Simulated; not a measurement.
# TiI2O2, HSE06: a self-consistent calculation at fixed positions

Program: an electronic-structure code (development build), plane waves with its own PAW datasets. The cell is a known structure type with other elements put in, then strained and with its atoms displaced. It was generated, and needn't be a real material.

## Input

Lengths are in Å, energies in eV and positions fractional. Keys for the starting density, mixing and convergence are left out.

```yaml
crystal:
  lattice:
    - [0.08815, 3.8201, 0.042539]
    - [3.898177, 0.084617, -0.001367]
    - [1.996195, 1.861785, -8.475757]
  atoms:
    - { symbol: Ti, position: [0.988003, 0.000825, 0.999507], spin: 1.0 }
    - { symbol: I, position: [0.155453, 0.168434, 0.670517] }
    - { symbol: I, position: [0.830175, 0.847706, 0.32693] }
    - { symbol: O, position: [0.514888, 0.001633, 0.99766] }
    - { symbol: O, position: [0.022139, 0.522097, 0.000842] }
kpoints:
  mp_grid: { grid: [5, 5, 2], shift: [0, 0, 0] }
magnetization:
  spin_polarized: true
scf:
  occupations: { method: fermi_dirac }
hamiltonian:
  pseudopotentials: { kind: paw }
  xc: hse06
basis:
  ecutwfc: 420
```

## Result

- Free energy: -18669.3120 eV per cell, -3733.8624 eV per atom (its zero depends on the PAW datasets)
- Energy extrapolated to zero smearing: -18669.2721 eV per cell
- Valence electrons: 58
- k-points at the start of the run: 26
- Spin: collinear
- Total spin moment of the cell: about -0.9 μB

Electrons near each atom are the smooth valence density's integral over a sphere (radii in Å: Ti 1.40, I 1.40, O 0.95). The spheres may overlap, only waves up to 11 Å⁻¹ are summed, and the values aren't ionic charges. The spin moments are the program's own, from other spheres that don't overlap.

| Atom | Electrons | Spin moment, μB |
|---|---|---|
| Ti 1 | 11.67 | 0.11 |
| I 2 | 14.97 | -0.05 |
| I 3 | 14.97 | -0.06 |
| O 4 | 5.66 | -0.32 |
| O 5 | 5.58 | -0.50 |

Long-wave Fourier components of the smooth valence density, as its integral over the cell times exp(-iG·r), in electrons:

| h k l | d, Å | Re | Im |
|---|---|---|---|
| 0 0 1 | 8.495 | 7.77 | -0.03 |
| 0 0 2 | 4.247 | 5.08 | -0.07 |
| 0 1 1 | 3.798 | 20.2 | 0.25 |
| 0 1 0 | 3.796 | 21.1 | -0.02 |
| 1 0 0 | 3.741 | 20.5 | 0.99 |
| 1 0 1 | 3.707 | 20.0 | 0.98 |
| 0 1 2 | 3.212 | -13.7 | 1.55 |
| 0 1 -1 | 3.207 | -13.6 | 1.71 |
| 1 0 -1 | 3.197 | -13.8 | -0.33 |
| 1 0 2 | 3.133 | -13.6 | -1.03 |
| 0 0 3 | 2.832 | 34.2 | 0.64 |
| 1 1 1 | 2.789 | 17.2 | 2.16 |
| 1 -1 0 | 2.667 | 16.2 | 2.59 |
| 1 1 0 | 2.662 | -9.55 | 2.09 |

This state isn't known to be the ground state. A hybrid can settle in a wrong state on a partly filled d or f shell, so these values are doubtful.
